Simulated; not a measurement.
# SiLiAs, r2SCAN: a self-consistent calculation at fixed positions

Program: an electronic-structure code (development build), plane waves with its own PAW datasets. The cell is a known structure type with other elements put in, then strained and with its atoms displaced. It was generated, and needn't be a real material.

## Input

Lengths are in Å, energies in eV and positions fractional. Keys for the starting density, mixing and convergence are left out.

```yaml
crystal:
  lattice:
    - [0.019526, 2.999184, 3.061065]
    - [2.995448, 0.034526, 3.046065]
    - [3.01264, 3.001376, 0.017335]
  atoms:
    - { symbol: Si, position: [0.511669, 0.510745, 0.500545] }
    - { symbol: Li, position: [0.722316, 0.734338, 0.767129] }
    - { symbol: As, position: [0.298584, 0.187674, 0.269588] }
kpoints:
  mp_grid: { grid: [5, 5, 5], shift: [0.5, 0.0, 0.0] }
magnetization:
  spin_polarized: false
scf:
  occupations: { method: fermi_dirac }
  lower_state_search: "off"
hamiltonian:
  pseudopotentials: { kind: paw }
  xc: r2scan
basis:
  ecutwfc: 500
```

## Result

- Free energy: -5708.0772 eV per cell, -1902.6924 eV per atom (its zero depends on the PAW datasets)
- Energy extrapolated to zero smearing: -5708.0492 eV per cell
- Valence electrons: 22
- k-points at the start of the run: 63
- Spin: not polarised

Electrons near each atom are the smooth valence density's integral over a sphere (radii in Å: Si 1.40, Li 1.40, As 1.40). The spheres may overlap, only waves up to 11 Å⁻¹ are summed, and the values aren't ionic charges.

| Atom | Electrons |
|---|---|
| Si 1 | 3.32 |
| Li 2 | 2.85 |
| As 3 | 14.08 |

Long-wave Fourier components of the smooth valence density, as its integral over the cell times exp(-iG·r), in electrons:

| h k l | d, Å | Re | Im |
|---|---|---|---|
| 1 1 1 | 3.500 | -0.77 | 9.27 |
| 0 0 1 | 3.473 | -2.65 | -8.91 |
| 1 0 0 | 3.469 | -5.15 | -8.36 |
| 0 1 0 | 3.446 | 2.51 | -7.98 |
| 1 1 0 | 3.045 | -10.8 | -1.58 |
| 0 1 1 | 2.994 | -10.4 | -2.72 |
| 1 0 1 | 2.983 | -9.88 | 3.93 |
| 2 1 1 | 2.142 | 8.77 | -2.08 |
| 1 2 1 | 2.136 | 8.72 | 3.00 |
| 1 0 -1 | 2.134 | 9.09 | -0.96 |
| 1 1 2 | 2.126 | 9.10 | -1.13 |
| 0 1 -1 | 2.119 | 8.18 | 4.01 |
| 1 -1 0 | 2.100 | 7.39 | -4.68 |
| 2 2 1 | 1.838 | -0.14 | -5.23 |

This state isn't known to be the ground state.
